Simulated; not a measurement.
# Ru3Zr3Si3, a composed functional: a self-consistent calculation at fixed positions

Program: an electronic-structure code (development build), plane waves with its own PAW datasets. The cell matches entry 1527597 of the Crystallography Open Database, at 1.025 times its volume per atom.

## Input

Lengths are in Å, energies in eV and positions fractional. Keys for the starting density, mixing and convergence are left out.

```yaml
crystal:
  lattice:
    - [3.369757, 5.836589, 0.0]
    - [-3.369757, 5.836589, 0.0]
    - [0.0, 0.0, 3.702306]
  atoms:
    - { symbol: Ru, position: [0.248, 0.752, 0.0] }
    - { symbol: Ru, position: [0.752, 0.0, 0.0] }
    - { symbol: Ru, position: [0.0, 0.248, 0.0] }
    - { symbol: Zr, position: [0.58, 0.42, 0.5] }
    - { symbol: Zr, position: [0.42, 0.0, 0.5] }
    - { symbol: Zr, position: [0.0, 0.58, 0.5] }
    - { symbol: Si, position: [0.0, 0.0, 0.5] }
    - { symbol: Si, position: [0.3333, 0.3334, 0.0] }
    - { symbol: Si, position: [0.6667, 0.6666, 0.0] }
kpoints:
  mp_grid: { grid: [2, 2, 3], shift: [0, 0, 0] }
magnetization:
  spin_polarized: false
scf:
  occupations: { method: fermi_dirac }
hamiltonian:
  pseudopotentials: { kind: paw }
  xc: { preset: r2scan0, exx: 0.2 }
basis:
  ecutwfc: 500
```

## Result

The hybrid ran on the mesh above. Its free energy and density were then corrected to a 3×3×5 mesh, by adding the change that an r2SCAN run showed between the two meshes.

- Free energy: -32177.9474 eV per cell, -3575.3275 eV per atom (its zero depends on the PAW datasets)
- Valence electrons: 96
- k-points at the start of the run: 6
- Spin: not polarised

Electrons near each atom are the smooth valence density's integral over a sphere (radii in Å: Ru 1.40, Zr 1.40, Si 1.40). The spheres may overlap, only waves up to 11 Å⁻¹ are summed, and the values aren't ionic charges.

| Atom | Electrons |
|---|---|
| Ru 1 | 15.33 |
| Ru 2 | 15.33 |
| Ru 3 | 15.33 |
| Zr 4 | 10.01 |
| Zr 5 | 10.00 |
| Zr 6 | 10.01 |
| Si 7 | 3.90 |
| Si 8 | 3.80 |
| Si 9 | 3.80 |

Long-wave Fourier components of the smooth valence density, as its integral over the cell times exp(-iG·r), in electrons:

| h k l | d, Å | Re | Im |
|---|---|---|---|
| 0 1 0 | 5.837 | 6.93 | 0.00 |
| 1 0 0 | 5.837 | 6.93 | 0.00 |
| 1 1 0 | 5.837 | 6.93 | 0.00 |
| 0 0 1 | 3.702 | 14.1 | 0.00 |
| 1 -1 0 | 3.370 | -14.1 | 9.09 |
| 1 2 0 | 3.370 | -14.1 | 9.09 |
| 2 1 0 | 3.370 | -14.1 | -9.11 |
| 0 1 1 | 3.126 | 12.5 | 0.00 |
| 0 1 -1 | 3.126 | 12.5 | 0.00 |
| 1 0 1 | 3.126 | 12.5 | 0.00 |
| 1 0 -1 | 3.126 | 12.5 | 0.00 |
| 1 1 1 | 3.126 | 12.5 | 0.00 |
| 1 1 -1 | 3.126 | 12.5 | 0.00 |
| 0 2 0 | 2.918 | 2.19 | 0.00 |

This state isn't known to be the ground state.
